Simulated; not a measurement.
# Cr2F6, PBE +U: a self-consistent calculation at fixed positions

Program: an electronic-structure code (development build), plane waves with its own PAW datasets. The cell matches entry 2102655 of the Crystallography Open Database, at 1.018 times its volume per atom.

## Input

Lengths are in Å, energies in eV and positions fractional. Keys for the starting density, mixing and convergence are left out.

```yaml
crystal:
  lattice:
    - [2.40701523, 1.3896917, 4.43817196]
    - [-2.40701523, 1.3896917, 4.43817196]
    - [0.0, -2.7793834, 4.43817196]
  atoms:
    - { symbol: Cr, position: [0.0, 0.0, 0.0], spin: 3.0 }
    - { symbol: Cr, position: [0.5, 0.5, 0.5], spin: -3.0 }
    - { symbol: F, position: [0.8919, 0.6081, 0.25], spin: 0.0 }
    - { symbol: F, position: [0.25, 0.8919, 0.6081], spin: 0.0 }
    - { symbol: F, position: [0.6081, 0.25, 0.8919], spin: 0.0 }
    - { symbol: F, position: [0.1081, 0.3919, 0.75], spin: 0.0 }
    - { symbol: F, position: [0.75, 0.1081, 0.3919], spin: 0.0 }
    - { symbol: F, position: [0.3919, 0.75, 0.1081], spin: 0.0 }
kpoints:
  mp_grid: { grid: [5, 5, 5], shift: [0.0, 0.0, 0.0] }
magnetization:
  spin_polarized: true
scf:
  occupations: { method: fermi_dirac, width: 0.0168 }
hamiltonian:
  pseudopotentials: { kind: paw }
  xc: pbe
  hubbard:
    projectors: all-electron-ortho-atomic
    sites: [{ species: Cr, l: d, u: 2.31, j: 0.52 }]
basis:
  ecutwfc: 420
```

## Result

- Free energy: -11608.5697 eV per cell, -1451.0712 eV per atom (its zero depends on the PAW datasets)
- Energy extrapolated to zero smearing: -11608.5697 eV per cell
- Valence electrons: 70
- k-points at the start of the run: 23
- Spin: collinear
- Total spin moment of the cell: about 0.0 μB

Electrons near each atom are the smooth valence density's integral over a sphere (radii in Å: Cr 1.40, F 0.96). The spheres may overlap, only waves up to 11 Å⁻¹ are summed, and the values aren't ionic charges. The spin moments are the program's own, from other spheres that don't overlap.

| Atom | Electrons | Spin moment, μB |
|---|---|---|
| Cr 1 | 14.28 | 2.32 |
| Cr 2 | 14.28 | -2.32 |
| F 3 | 6.77 | 0.00 |
| F 4 | 6.77 | 0.00 |
| F 5 | 6.77 | 0.00 |
| F 6 | 6.77 | 0.00 |
| F 7 | 6.77 | 0.00 |
| F 8 | 6.77 | 0.00 |

Long-wave Fourier components of the smooth valence density, as its integral over the cell times exp(-iG·r), in electrons:

| h k l | d, Å | Re | Im |
|---|---|---|---|
| 0 1 1 | 3.533 | 23.0 | 0.00 |
| 1 1 0 | 3.533 | 23.0 | 0.00 |
| 1 0 1 | 3.533 | 23.0 | 0.00 |
| 1 2 1 | 2.601 | 14.1 | 0.00 |
| 1 1 2 | 2.601 | 14.1 | 0.00 |
| 2 1 1 | 2.601 | 14.1 | 0.00 |
| 0 1 -1 | 2.407 | 1.88 | 0.00 |
| 1 0 -1 | 2.407 | 1.88 | 0.00 |
| 1 -1 0 | 2.407 | 1.88 | 0.00 |
| 2 2 2 | 2.219 | -11.9 | 0.00 |
| 2 1 0 | 2.116 | -21.4 | 0.00 |
| 0 1 2 | 2.116 | 21.4 | 0.00 |
| 0 2 1 | 2.116 | -21.4 | 0.00 |
| 1 2 0 | 2.116 | 21.4 | 0.00 |

This state isn't known to be the ground state.
